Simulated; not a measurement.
# O, r2SCAN: a self-consistent calculation at fixed positions

Program: an electronic-structure code (development build), plane waves with its own PAW datasets. The system is an isolated atom, molecule or cluster in a periodic box.

## Input

Lengths are in Å, energies in eV and positions fractional. Keys for the starting density, mixing and convergence are left out.

```yaml
crystal:
  lattice:
    - [10.218611, 0.0, 0.0]
    - [0.0, 10.218611, 0.0]
    - [0.0, 0.0, 10.218611]
  atoms:
    - { symbol: O, position: [0.5, 0.5, 0.5], spin: 2.0 }
kpoints:
  mp_grid: { grid: [1, 1, 1], shift: [0.0, 0.0, 0.0] }
magnetization:
  spin_polarized: true
scf:
  occupations: { method: fermi_dirac }
hamiltonian:
  pseudopotentials: { kind: paw }
  xc: r2scan
basis:
  ecutwfc: 500
```

## Result

- Free energy: -563.1424 eV per cell, -563.1424 eV per atom (its zero depends on the PAW datasets)
- Energy extrapolated to zero smearing: -563.1424 eV per cell
- Valence electrons: 6
- k-points at the start of the run: 1 (the crystal's symmetry wasn't imposed)
- Spin: collinear
- Total spin moment of the cell: about 2.0 μB

Electrons near each atom are the smooth valence density's integral over a sphere (radii in Å: O 0.95). The spheres may overlap, only waves up to 11 Å⁻¹ are summed, and the values aren't ionic charges. The spin moments are the program's own, from other spheres that don't overlap.

| Atom | Electrons | Spin moment, μB |
|---|---|---|
| O 1 | 5.04 | 2.00 |

Long-wave Fourier components of the smooth valence density, as its integral over the cell times exp(-iG·r), in electrons:

| h k l | d, Å | Re | Im |
|---|---|---|---|
| 0 0 1 | 10.219 | -5.82 | 0.00 |
| 0 1 0 | 10.219 | -5.80 | 0.00 |
| 1 0 0 | 10.219 | -5.80 | 0.00 |
| 0 1 1 | 7.226 | 5.63 | 0.00 |
| 0 1 -1 | 7.226 | 5.63 | 0.00 |
| 1 0 1 | 7.226 | 5.63 | 0.00 |
| 1 0 -1 | 7.226 | 5.63 | 0.00 |
| 1 1 0 | 7.226 | 5.65 | 0.00 |
| 1 -1 0 | 7.226 | 5.56 | 0.00 |
| 1 1 1 | 5.900 | -5.48 | 0.00 |
| 1 1 -1 | 5.900 | -5.48 | 0.00 |
| 1 -1 1 | 5.900 | -5.40 | 0.00 |
| 1 -1 -1 | 5.900 | -5.40 | 0.00 |
| 0 0 2 | 5.109 | 5.33 | 0.00 |

This state isn't known to be the ground state.
